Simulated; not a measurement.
# Ru4Ge8Ag4, r2SCAN: a self-consistent calculation at fixed positions

Program: an electronic-structure code (development build), plane waves with its own PAW datasets. The cell is a known structure type with other elements put in, at an estimated volume. It was generated, and needn't be a real material.

## Input

Lengths are in Å, energies in eV and positions fractional. Keys for the starting density, mixing and convergence are left out.

```yaml
crystal:
  lattice:
    - [0.0, 0.0, 8.498453]
    - [4.107592, 0.0, 0.0]
    - [2.053796, 7.687914, -4.249226]
  atoms:
    - { symbol: Ru, position: [0.3962, 0.3553, 0.2894] }
    - { symbol: Ru, position: [0.1068, 0.6447, 0.7106] }
    - { symbol: Ru, position: [0.6038, 0.6447, 0.7106] }
    - { symbol: Ru, position: [0.8932, 0.3553, 0.2894] }
    - { symbol: Ge, position: [0.6443, 0.2026, 0.5948] }
    - { symbol: Ge, position: [0.0495, 0.7974, 0.4052] }
    - { symbol: Ge, position: [0.3557, 0.7974, 0.4052] }
    - { symbol: Ge, position: [0.9505, 0.2026, 0.5948] }
    - { symbol: Ge, position: [0.5739, 0.4261, 0.1478] }
    - { symbol: Ge, position: [0.4261, 0.5739, 0.8522] }
    - { symbol: Ag, position: [0.2575, 0.0, 0.0] }
    - { symbol: Ag, position: [0.7425, 0.0, 0.0] }
    - { symbol: Ge, position: [0.0761, 0.4239, 0.1522] }
    - { symbol: Ge, position: [0.9239, 0.5761, 0.8478] }
    - { symbol: Ag, position: [0.7106, 0.7894, 0.4212] }
    - { symbol: Ag, position: [0.2894, 0.2106, 0.5788] }
kpoints:
  mp_grid: { grid: [3, 5, 3], shift: [0.0, 0.0, 0.0] }
magnetization:
  spin_polarized: false
scf:
  occupations: { method: fermi_dirac }
  lower_state_search: "off"
hamiltonian:
  pseudopotentials: { kind: paw }
  xc: r2scan
basis:
  ecutwfc: 500
```

## Result

- Free energy: -88398.2783 eV per cell, -5524.8924 eV per atom (its zero depends on the PAW datasets)
- Energy extrapolated to zero smearing: -88398.1443 eV per cell
- Valence electrons: 252
- k-points at the start of the run: 16
- Spin: not polarised

Electrons near each atom are the smooth valence density's integral over a sphere (radii in Å: Ru 1.40, Ge 1.40, Ag 1.40). The spheres may overlap, only waves up to 11 Å⁻¹ are summed, and the values aren't ionic charges.

| Atom | Electrons |
|---|---|
| Ru 1 | 15.51 |
| Ru 2 | 15.51 |
| Ru 3 | 15.51 |
| Ru 4 | 15.51 |
| Ge 5 | 13.39 |
| Ge 6 | 13.39 |
| Ge 7 | 13.39 |
| Ge 8 | 13.39 |
| Ge 9 | 13.30 |
| Ge 10 | 13.30 |
| Ag 11 | 18.00 |
| Ag 12 | 18.00 |
| Ge 13 | 13.22 |
| Ge 14 | 13.22 |
| Ag 15 | 18.09 |
| Ag 16 | 18.09 |

Long-wave Fourier components of the smooth valence density, as its integral over the cell times exp(-iG·r), in electrons:

| h k l | d, Å | Re | Im |
|---|---|---|---|
| 0 0 1 | 7.688 | -22.6 | 0.00 |
| 1 0 0 | 7.438 | -2.10 | 0.00 |
| 1 0 -1 | 7.438 | -2.10 | 0.00 |
| 1 0 -2 | 4.389 | -1.58 | 0.00 |
| 1 0 1 | 4.389 | -1.58 | 0.00 |
| 2 0 -1 | 4.249 | -19.7 | 0.00 |
| 0 1 0 | 3.968 | -18.8 | 0.00 |
| 0 1 1 | 3.968 | -18.8 | 0.00 |
| 0 0 2 | 3.844 | 6.86 | 0.00 |
| 2 0 0 | 3.719 | -5.16 | 0.00 |
| 2 0 -2 | 3.719 | -5.16 | 0.00 |
| 1 1 0 | 3.698 | -5.02 | 0.00 |
| 1 -1 -1 | 3.698 | -5.02 | 0.00 |
| 1 1 1 | 3.333 | 3.53 | 0.00 |

This state isn't known to be the ground state.
